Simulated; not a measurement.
# PdDy, a composed functional: a self-consistent calculation at fixed positions

Program: an electronic-structure code (development build), plane waves with its own PAW datasets. The cell is a known structure type with other elements put in, then strained and with its atoms displaced. It was generated, and needn't be a real material.

## Input

Lengths are in Å, energies in eV and positions fractional. Keys for the starting density, mixing and convergence are left out.

```yaml
crystal:
  lattice:
    - [3.284667, 0.12099, -0.024083]
    - [0.12099, 3.459041, -0.007688]
    - [-0.024083, -0.007688, 3.429997]
  atoms:
    - { symbol: Pd, position: [0.01924, 0.98741, 0.016263] }
    - { symbol: Dy, position: [0.498624, 0.49919, 0.485002] }
kpoints:
  mp_grid: { grid: [6, 5, 5], shift: [0.5, 0.5, 0.0] }
magnetization:
  spin_polarized: false
scf:
  occupations: { method: methfessel_paxton, width: 0.0552 }
  lower_state_search: "off"
hamiltonian:
  pseudopotentials: { kind: paw }
  xc: { exchange: pbe, correlation: lda }
basis:
  ecutwfc: 420
```

## Result

- Free energy: -17703.9531 eV per cell, -8851.9765 eV per atom (its zero depends on the PAW datasets)
- Energy extrapolated to zero smearing: -17703.9519 eV per cell
- Valence electrons: 38
- k-points at the start of the run: 75
- Spin: not polarised

Electrons near each atom are the smooth valence density's integral over a sphere (radii in Å: Pd 1.40, Dy 1.40). The spheres may overlap, only waves up to 11 Å⁻¹ are summed, and the values aren't ionic charges.

| Atom | Electrons |
|---|---|
| Pd 1 | 17.47 |
| Dy 2 | 18.10 |

Long-wave Fourier components of the smooth valence density, as the integral over the cell of the density times exp(-iG·r), in electrons:

| h k l | d, Å | Re | Im |
|---|---|---|---|
| 0 1 0 | 3.452 | -1.00 | 0.96 |
| 0 0 1 | 3.430 | -0.95 | -2.63 |
| 1 0 0 | 3.278 | -1.05 | -1.63 |
| 1 1 0 | 2.467 | 20.6 | -0.26 |
| 0 1 -1 | 2.438 | 20.1 | 0.78 |
| 0 1 1 | 2.429 | 20.2 | 0.84 |
| 1 0 -1 | 2.387 | 19.9 | -1.07 |
| 1 0 1 | 2.353 | 19.3 | -0.98 |
| 1 -1 0 | 2.296 | 18.9 | -1.75 |
| 1 1 -1 | 2.015 | -1.36 | 1.16 |
| 1 1 1 | 1.990 | -1.41 | -1.98 |
| 1 -1 -1 | 1.915 | -1.40 | 0.08 |
| 1 -1 1 | 1.902 | -1.67 | -2.82 |
| 0 2 0 | 1.726 | 12.7 | 0.98 |

A later search on this cell and these settings reached a state 3.9 meV per atom lower, so the state above isn't the ground state. Spin polarisation was switched off, and a magnetic state may lie much lower.
